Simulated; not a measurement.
# Re, PBE: a self-consistent calculation at fixed positions

Program: an electronic-structure code (development build), plane waves with its own PAW datasets. The system is an isolated atom, molecule or cluster in a periodic box.

## Input

Lengths are in Å, energies in eV and positions fractional. Keys for the starting density, mixing and convergence are left out.

```yaml
crystal:
  lattice:
    - [8.814893, 0.0, 0.0]
    - [0.0, 8.617092, 0.0]
    - [0.0, 0.0, 9.068982]
  atoms:
    - { symbol: Re, position: [0.5, 0.5, 0.5], spin: 5.0 }
kpoints:
  mp_grid: { grid: [1, 1, 1], shift: [0.0, 0.0, 0.0] }
magnetization:
  spin_polarized: true
scf:
  occupations: { method: fermi_dirac }
hamiltonian:
  pseudopotentials: { kind: paw }
  xc: pbe
basis:
  ecutwfc: 420
```

## Result

- Free energy: -10860.2569 eV per cell, -10860.2569 eV per atom (its zero depends on the PAW datasets)
- Energy extrapolated to zero smearing: -10860.2550 eV per cell
- Valence electrons: 15
- k-points at the start of the run: 1
- Spin: collinear
- Total spin moment of the cell: about 5.0 μB

Electrons near each atom are the smooth valence density's integral over a sphere (radii in Å: Re 1.40). The spheres may overlap, only waves up to 11 Å⁻¹ are summed, and the values aren't ionic charges. The spin moments are the program's own, from other spheres that don't overlap.

| Atom | Electrons | Spin moment, μB |
|---|---|---|
| Re 1 | 12.91 | 5.01 |

Long-wave Fourier components of the smooth valence density, as its integral over the cell times exp(-iG·r), in electrons:

| h k l | d, Å | Re | Im |
|---|---|---|---|
| 0 0 1 | 9.069 | -13.8 | 0.00 |
| 1 0 0 | 8.815 | -13.8 | 0.00 |
| 0 1 0 | 8.617 | -13.7 | 0.00 |
| 1 0 1 | 6.321 | 12.8 | 0.00 |
| 1 0 -1 | 6.321 | 12.8 | 0.00 |
| 0 1 1 | 6.247 | 12.7 | 0.00 |
| 0 1 -1 | 6.247 | 12.7 | 0.00 |
| 1 1 0 | 6.162 | 12.7 | 0.00 |
| 1 -1 0 | 6.162 | 12.7 | 0.00 |
| 1 1 1 | 5.097 | -11.8 | 0.00 |
| 1 1 -1 | 5.097 | -11.8 | 0.00 |
| 1 -1 1 | 5.097 | -11.8 | 0.00 |
| 1 -1 -1 | 5.097 | -11.8 | 0.00 |
| 0 0 2 | 4.535 | 11.1 | 0.00 |

This state isn't known to be the ground state.
